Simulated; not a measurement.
# BeF, a composed functional: a self-consistent calculation at fixed positions

Program: an electronic-structure code (development build), plane waves with its own PAW datasets. The cell is a known structure type with other elements put in, at an estimated volume. It was generated, and needn't be a real material.

## Input

Lengths are in Å, energies in eV and positions fractional. Keys for the starting density, mixing and convergence are left out.

```yaml
crystal:
  lattice:
    - [0.0, 1.939124, 1.939124]
    - [1.939124, 0.0, 1.939124]
    - [1.939124, 1.939124, 0.0]
  atoms:
    - { symbol: Be, position: [0.0, 0.0, 0.0] }
    - { symbol: F, position: [0.5, 0.5, 0.5] }
kpoints:
  mp_grid: { grid: [8, 8, 8], shift: [0.0, 0.0, 0.0] }
magnetization:
  spin_polarized: false
scf:
  occupations: { method: methfessel_paxton, width: 0.0376 }
  lower_state_search: "off"
hamiltonian:
  pseudopotentials: { kind: paw }
  xc: { exchange: slater, correlation: lyp }
basis:
  ecutwfc: 420
```

## Result

- Free energy: -868.6220 eV per cell, -434.3110 eV per atom (its zero depends on the PAW datasets)
- Energy extrapolated to zero smearing: -868.6217 eV per cell
- Valence electrons: 9
- k-points at the start of the run: 29
- Spin: not polarised

Electrons near each atom are the smooth valence density's integral over a sphere (radii in Å: Be 1.31, F 0.96). The spheres may overlap, only waves up to 11 Å⁻¹ are summed, and the values aren't ionic charges.

| Atom | Electrons |
|---|---|
| Be 1 | 2.38 |
| F 2 | 6.75 |

Long-wave Fourier components of the smooth valence density, as its integral over the cell times exp(-iG·r), in electrons:

| h k l | d, Å | Re | Im |
|---|---|---|---|
| 0 0 1 | 2.239 | -4.25 | 0.00 |
| 0 1 0 | 2.239 | -4.25 | 0.00 |
| 1 0 0 | 2.239 | -4.25 | 0.00 |
| 1 1 1 | 2.239 | -4.25 | 0.00 |
| 0 1 1 | 1.939 | 3.78 | 0.00 |
| 1 0 1 | 1.939 | 3.78 | 0.00 |
| 1 1 0 | 1.939 | 3.78 | 0.00 |
| 0 1 -1 | 1.371 | 2.19 | 0.00 |
| 1 0 -1 | 1.371 | 2.19 | 0.00 |
| 1 1 2 | 1.371 | 2.19 | 0.00 |
| 1 -1 0 | 1.371 | 2.19 | 0.00 |
| 1 2 1 | 1.371 | 2.19 | 0.00 |
| 2 1 1 | 1.371 | 2.19 | 0.00 |
| 0 1 2 | 1.169 | -1.60 | 0.00 |

This state isn't known to be the ground state.
